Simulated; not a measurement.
# MnGa2, PBE: a self-consistent calculation at fixed positions

Program: an electronic-structure code (development build), plane waves with its own PAW datasets. The cell is a known structure type with other elements put in, at an estimated volume. It was generated, and needn't be a real material.

## Input

Lengths are in Å, energies in eV and positions fractional. Keys for the starting density, mixing and convergence are left out.

```yaml
crystal:
  lattice:
    - [3.343195, 0.0, 0.0]
    - [-1.671598, 2.895292, 0.0]
    - [0.0, -1.930192, 5.28175]
  atoms:
    - { symbol: Mn, position: [0.0, 0.0, 0.0] }
    - { symbol: Ga, position: [0.25, 0.5, 0.75] }
    - { symbol: Ga, position: [0.75, 0.5, 0.25] }
kpoints:
  mp_grid: { grid: [6, 7, 4], shift: [0.5, 0.0, 0.5] }
magnetization:
  spin_polarized: false
scf:
  occupations: { method: gaussian, width: 0.0127 }
  lower_state_search: "off"
hamiltonian:
  pseudopotentials: { kind: paw }
  xc: pbe
basis:
  ecutwfc: 420
```

## Result

- Free energy: -11463.2466 eV per cell, -3821.0822 eV per atom (its zero depends on the PAW datasets)
- Energy extrapolated to zero smearing: -11463.2465 eV per cell
- Valence electrons: 41
- k-points at the start of the run: 84
- Spin: not polarised

Electrons near each atom are the smooth valence density's integral over a sphere (radii in Å: Mn 1.40, Ga 1.40). The spheres may overlap, only waves up to 11 Å⁻¹ are summed, and the values aren't ionic charges.

| Atom | Electrons |
|---|---|
| Mn 1 | 14.85 |
| Ga 2 | 12.12 |
| Ga 3 | 12.12 |

Long-wave Fourier components of the smooth valence density, as its integral over the cell times exp(-iG·r), in electrons:

| h k l | d, Å | Re | Im |
|---|---|---|---|
| 0 0 1 | 5.282 | 13.2 | 0.00 |
| 1 -1 0 | 2.848 | 10.1 | 0.00 |
| 0 1 -1 | 2.848 | 10.1 | 0.00 |
| 1 0 0 | 2.848 | 10.1 | 0.00 |
| 0 1 0 | 2.719 | -7.27 | 0.00 |
| 1 0 -1 | 2.719 | -7.27 | 0.00 |
| 1 -1 1 | 2.719 | -7.27 | 0.00 |
| 0 0 2 | 2.641 | -7.43 | 0.00 |
| 1 0 1 | 2.337 | 24.1 | 0.00 |
| 1 -1 -1 | 2.337 | 24.1 | 0.00 |
| 0 1 -2 | 2.337 | 24.1 | 0.00 |
| 0 1 1 | 2.138 | 7.87 | 0.00 |
| 1 0 -2 | 2.138 | 7.87 | 0.00 |
| 1 -1 2 | 2.138 | 7.87 | 0.00 |

This state isn't known to be the ground state.
